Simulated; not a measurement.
# In4Bi8Se16S4, r2SCAN: a self-consistent calculation at fixed positions

Program: an electronic-structure code (development build), plane waves with its own PAW datasets. The cell is a slab in vacuum. It was generated, and needn't be a real material.

## Input

Lengths are in Å, energies in eV and positions fractional. Keys for the starting density, mixing and convergence are left out.

```yaml
crystal:
  lattice:
    - [10.453059, 0.0, 0.0]
    - [-0.80142, -3.964295, 0.0]
    - [0.0, 0.0, 37.15454692]
  atoms:
    - { symbol: In, position: [0.673533, 0.059372, 0.47801986] }
    - { symbol: In, position: [0.227706, 0.389388, 0.75965754] }
    - { symbol: In, position: [0.841548, 0.192386, 0.2314585] }
    - { symbol: In, position: [0.391485, 0.454811, 0.51246778] }
    - { symbol: Bi, position: [0.121103, 0.333728, 0.3311962] }
    - { symbol: Bi, position: [0.652034, 0.580526, 0.60478174] }
    - { symbol: Bi, position: [0.422892, 0.964955, 0.38636427] }
    - { symbol: Bi, position: [0.951869, 0.21755, 0.65991349] }
    - { symbol: Bi, position: [0.97866, 0.709529, 0.42011931] }
    - { symbol: Bi, position: [0.531906, 0.999632, 0.69541572] }
    - { symbol: Bi, position: [0.539795, 0.51714, 0.29154394] }
    - { symbol: Bi, position: [0.08518, 0.754584, 0.56586506] }
    - { symbol: Se, position: [0.515029, 0.488246, 0.44931295] }
    - { symbol: Se, position: [0.087402, 0.803716, 0.73149913] }
    - { symbol: Se, position: [0.019197, 0.747318, 0.25924368] }
    - { symbol: Se, position: [0.53947, 0.97433, 0.53757588] }
    - { symbol: Se, position: [0.934489, 0.726815, 0.34727776] }
    - { symbol: Se, position: [0.48178, 0.988442, 0.62529031] }
    - { symbol: Se, position: [0.593455, 0.571059, 0.36191273] }
    - { symbol: Se, position: [0.113664, 0.808514, 0.64050555] }
    - { symbol: Se, position: [0.188274, 0.318899, 0.39792985] }
    - { symbol: Se, position: [0.741238, 0.622163, 0.67045292] }
    - { symbol: Se, position: [0.333453, 0.865159, 0.31305233] }
    - { symbol: Se, position: [0.880777, 0.198086, 0.59749332] }
    - { symbol: Se, position: [0.792685, 0.140183, 0.41555247] }
    - { symbol: Se, position: [0.357885, 0.409547, 0.69931965] }
    - { symbol: Se, position: [0.74143, 0.128958, 0.29497021] }
    - { symbol: Se, position: [0.247736, 0.34951, 0.57394171] }
    - { symbol: S, position: [0.296961, 0.447656, 0.22877415] }
    - { symbol: S, position: [0.84142, 0.71579, 0.50637805] }
    - { symbol: S, position: [0.233606, 0.840978, 0.48788638] }
    - { symbol: S, position: [0.764403, 0.139211, 0.77122585] }
kpoints:
  mp_grid: { grid: [2, 5, 1], shift: [0.0, 0.0, 0.0] }
magnetization:
  spin_polarized: false
scf:
  occupations: { method: fermi_dirac }
  lower_state_search: "off"
hamiltonian:
  pseudopotentials: { kind: paw }
  xc: r2scan
efield:
  axis: 3
  dipole_correction: true
  amplitude: 0.013
basis:
  ecutwfc: 500
```

## Result

- Free energy: -213009.7345 eV per cell, -6656.5542 eV per atom (its zero depends on the PAW datasets)
- Energy extrapolated to zero smearing: -213009.3003 eV per cell
- Valence electrons: 452
- k-points at the start of the run: 6
- Spin: not polarised

Electrons near each atom are the smooth valence density's integral over a sphere (radii in Å: In 1.40, Bi 1.40, Se 1.40, S 1.32). The spheres may overlap, only waves up to 11 Å⁻¹ are summed, and the values aren't ionic charges.

| Atom | Electrons |
|---|---|
| In 1 | 11.36 |
| In 2 | 11.34 |
| In 3 | 11.31 |
| In 4 | 11.41 |
| Bi 5 | 12.72 |
| Bi 6 | 12.73 |
| Bi 7 | 12.62 |
| Bi 8 | 12.87 |
| Bi 9 | 12.67 |
| Bi 10 | 12.75 |
| Bi 11 | 12.66 |
| Bi 12 | 12.73 |
| Se 13 | 15.05 |
| Se 14 | 14.86 |
| Se 15 | 14.75 |
| Se 16 | 15.10 |
| Se 17 | 14.97 |
| Se 18 | 15.06 |
| Se 19 | 15.01 |
| Se 20 | 15.04 |
| Se 21 | 15.07 |
| Se 22 | 15.11 |
| Se 23 | 15.00 |
| Se 24 | 15.18 |
| Se 25 | 15.03 |
| Se 26 | 15.06 |
| Se 27 | 14.97 |
| Se 28 | 15.12 |
| S 29 | 4.80 |
| S 30 | 5.08 |
| S 31 | 5.12 |
| S 32 | 4.78 |

Long-wave Fourier components of the smooth valence density, as its integral over the cell times exp(-iG·r), in electrons:

| h k l | d, Å | Re | Im |
|---|---|---|---|
| 0 0 1 | 37.154 | -259 | -8.67 |
| 0 0 2 | 18.577 | -48.3 | -2.39 |
| 0 0 3 | 12.385 | 115 | 12.8 |
| 1 0 0 | 10.246 | -4.31 | 0.37 |
| 1 0 1 | 9.877 | 40.2 | -8.78 |
| 1 0 -1 | 9.877 | -0.39 | -0.49 |
| 0 0 4 | 9.289 | -19.1 | -5.09 |
| 1 0 2 | 8.972 | -32.6 | 3.64 |
| 1 0 -2 | 8.972 | -30.4 | 12.1 |
| 1 0 3 | 7.894 | -0.65 | 10.9 |
| 1 0 -3 | 7.894 | 28.1 | -8.38 |
| 0 0 5 | 7.431 | -6.65 | -3.92 |
| 1 0 4 | 6.882 | -30.6 | -12.7 |
| 1 0 -4 | 6.882 | 5.87 | -9.83 |

This state isn't known to be the ground state.
